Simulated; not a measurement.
# Rb2O4H6, r2SCAN: a self-consistent calculation at fixed positions

Program: an electronic-structure code (development build), plane waves with its own PAW datasets. The cell is a known structure type with other elements put in, then strained and with its atoms displaced. It was generated, and needn't be a real material.

## Input

Lengths are in Å, energies in eV and positions fractional. Keys for the starting density, mixing and convergence are left out.

```yaml
crystal:
  lattice:
    - [-0.011216, 4.141592, -0.128321]
    - [4.167814, -0.011216, 0.055051]
    - [1.981129, 2.291686, -7.749421]
  atoms:
    - { symbol: Rb, position: [0.876262, 0.124871, 0.749955] }
    - { symbol: Rb, position: [0.136308, 0.871171, 0.254176] }
    - { symbol: O, position: [0.703555, 0.455408, 0.09022] }
    - { symbol: O, position: [0.460721, 0.712363, 0.582085] }
    - { symbol: O, position: [0.293867, 0.542775, 0.915212] }
    - { symbol: O, position: [0.548818, 0.286209, 0.409138] }
    - { symbol: H, position: [0.617975, 0.373878, 0.249202] }
    - { symbol: H, position: [0.371553, 0.625653, 0.754437] }
    - { symbol: H, position: [0.502592, 0.500396, 0.001018] }
    - { symbol: H, position: [0.486673, 0.986839, 0.510718] }
    - { symbol: H, position: [0.005408, 0.487688, 9.0e-06] }
    - { symbol: H, position: [0.499508, 0.499486, 0.499216] }
kpoints:
  mp_grid: { grid: [5, 5, 3], shift: [0.0, 0.5, 0.5] }
magnetization:
  spin_polarized: false
scf:
  occupations: { method: fermi_dirac }
  lower_state_search: "off"
hamiltonian:
  pseudopotentials: { kind: paw }
  xc: r2scan
basis:
  ecutwfc: 500
```

## Result

- Free energy: -8929.5576 eV per cell, -744.1298 eV per atom (its zero depends on the PAW datasets)
- Energy extrapolated to zero smearing: -8929.5576 eV per cell
- Valence electrons: 48
- k-points at the start of the run: 38
- Spin: not polarised

Electrons near each atom are the smooth valence density's integral over a sphere (radii in Å: Rb 1.40, O 0.95, H 0.66). The spheres may overlap, only waves up to 11 Å⁻¹ are summed, and the values aren't ionic charges.

| Atom | Electrons |
|---|---|
| Rb 1 | 7.45 |
| Rb 2 | 7.46 |
| O 3 | 5.84 |
| O 4 | 5.85 |
| O 5 | 5.85 |
| O 6 | 5.81 |
| H 7 | 0.78 |
| H 8 | 0.70 |
| H 9 | 0.72 |
| H 10 | 0.81 |
| H 11 | 0.83 |
| H 12 | 0.76 |

Long-wave Fourier components of the smooth valence density, as its integral over the cell times exp(-iG·r), in electrons:

| h k l | d, Å | Re | Im |
|---|---|---|---|
| 0 0 1 | 7.700 | -0.23 | -0.45 |
| 1 0 1 | 4.056 | 6.84 | 0.44 |
| 0 1 0 | 4.048 | -6.91 | 0.01 |
| 0 1 1 | 3.997 | -7.67 | -0.01 |
| 1 0 0 | 3.936 | -7.63 | -0.09 |
| 0 0 2 | 3.850 | 0.05 | 0.36 |
| 1 0 2 | 3.320 | -6.08 | 0.09 |
| 0 1 -1 | 3.276 | -6.73 | -0.56 |
| 0 1 2 | 3.195 | -5.97 | 0.59 |
| 1 0 -1 | 3.130 | 5.97 | -0.68 |
| 1 -1 0 | 2.942 | -0.66 | 0.06 |
| 1 1 1 | 2.929 | 0.16 | 0.01 |
| 1 -1 1 | 2.805 | -17.2 | 0.56 |
| 1 1 2 | 2.760 | -17.5 | 0.30 |

This state isn't known to be the ground state.
